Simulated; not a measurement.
# V2Cl2O2, r2SCAN: a self-consistent calculation at fixed positions

Program: an electronic-structure code (development build), plane waves with its own PAW datasets. The cell is strained, with displaced atoms. It was generated, and needn't be a real material.

## Input

Lengths are in Å, energies in eV and positions fractional. Keys for the starting density, mixing and convergence are left out.

```yaml
crystal:
  lattice:
    - [3.74086, 0.010916, -0.025321]
    - [0.00953, 3.262715, -0.01058]
    - [-0.052987, -0.025361, 7.836318]
  atoms:
    - { symbol: V, position: [0.015173, 0.502502, 0.134585] }
    - { symbol: V, position: [0.483257, 0.011027, 0.902905] }
    - { symbol: Cl, position: [0.01756, 0.007256, 0.348803] }
    - { symbol: Cl, position: [0.44678, 0.479157, 0.676527] }
    - { symbol: O, position: [0.016504, 0.982059, 0.956403] }
    - { symbol: O, position: [0.526961, 0.493908, 0.042425] }
kpoints:
  mp_grid: { grid: [5, 6, 3], shift: [0.5, 0.5, 0.5] }
magnetization:
  spin_polarized: true
scf:
  occupations: { method: fermi_dirac }
hamiltonian:
  pseudopotentials: { kind: paw }
  xc: r2scan
basis:
  ecutwfc: 500
```

## Result

- Free energy: -9146.0230 eV per cell, -1524.3372 eV per atom (its zero depends on the PAW datasets)
- Energy extrapolated to zero smearing: -9145.9922 eV per cell
- Valence electrons: 52
- k-points at the start of the run: 45
- Spin: collinear
- Total spin moment of the cell: about 4.0 μB

Electrons near each atom are the smooth valence density's integral over a sphere (radii in Å: V 1.40, Cl 1.28, O 0.95). The spheres may overlap, only waves up to 11 Å⁻¹ are summed, and the values aren't ionic charges. The spin moments are the program's own, from other spheres that don't overlap.

| Atom | Electrons | Spin moment, μB |
|---|---|---|
| V 1 | 12.47 | 1.67 |
| V 2 | 12.99 | 1.29 |
| Cl 3 | 6.30 | 0.00 |
| Cl 4 | 6.28 | 0.01 |
| O 5 | 5.82 | -0.01 |
| O 6 | 5.85 | 0.00 |

Long-wave Fourier components of the smooth valence density, as its integral over the cell times exp(-iG·r), in electrons:

| h k l | d, Å | Re | Im |
|---|---|---|---|
| 0 0 1 | 7.836 | 22.2 | -1.50 |
| 0 0 2 | 3.918 | 6.52 | 0.18 |
| 1 0 0 | 3.741 | 0.32 | -3.53 |
| 1 0 -1 | 3.393 | -3.06 | 15.8 |
| 1 0 1 | 3.358 | -0.84 | -16.0 |
| 0 1 0 | 3.263 | -0.06 | -0.82 |
| 0 1 -1 | 3.019 | 0.18 | -6.97 |
| 0 1 1 | 3.005 | 1.25 | 7.43 |
| 1 0 -2 | 2.724 | -3.06 | 6.34 |
| 1 0 2 | 2.687 | -2.66 | -4.76 |
| 0 0 3 | 2.612 | 3.04 | 1.68 |
| 0 1 -2 | 2.515 | 3.85 | -22.1 |
| 0 1 2 | 2.499 | 4.07 | 22.6 |
| 1 1 0 | 2.466 | -1.75 | 0.77 |

This state isn't known to be the ground state.
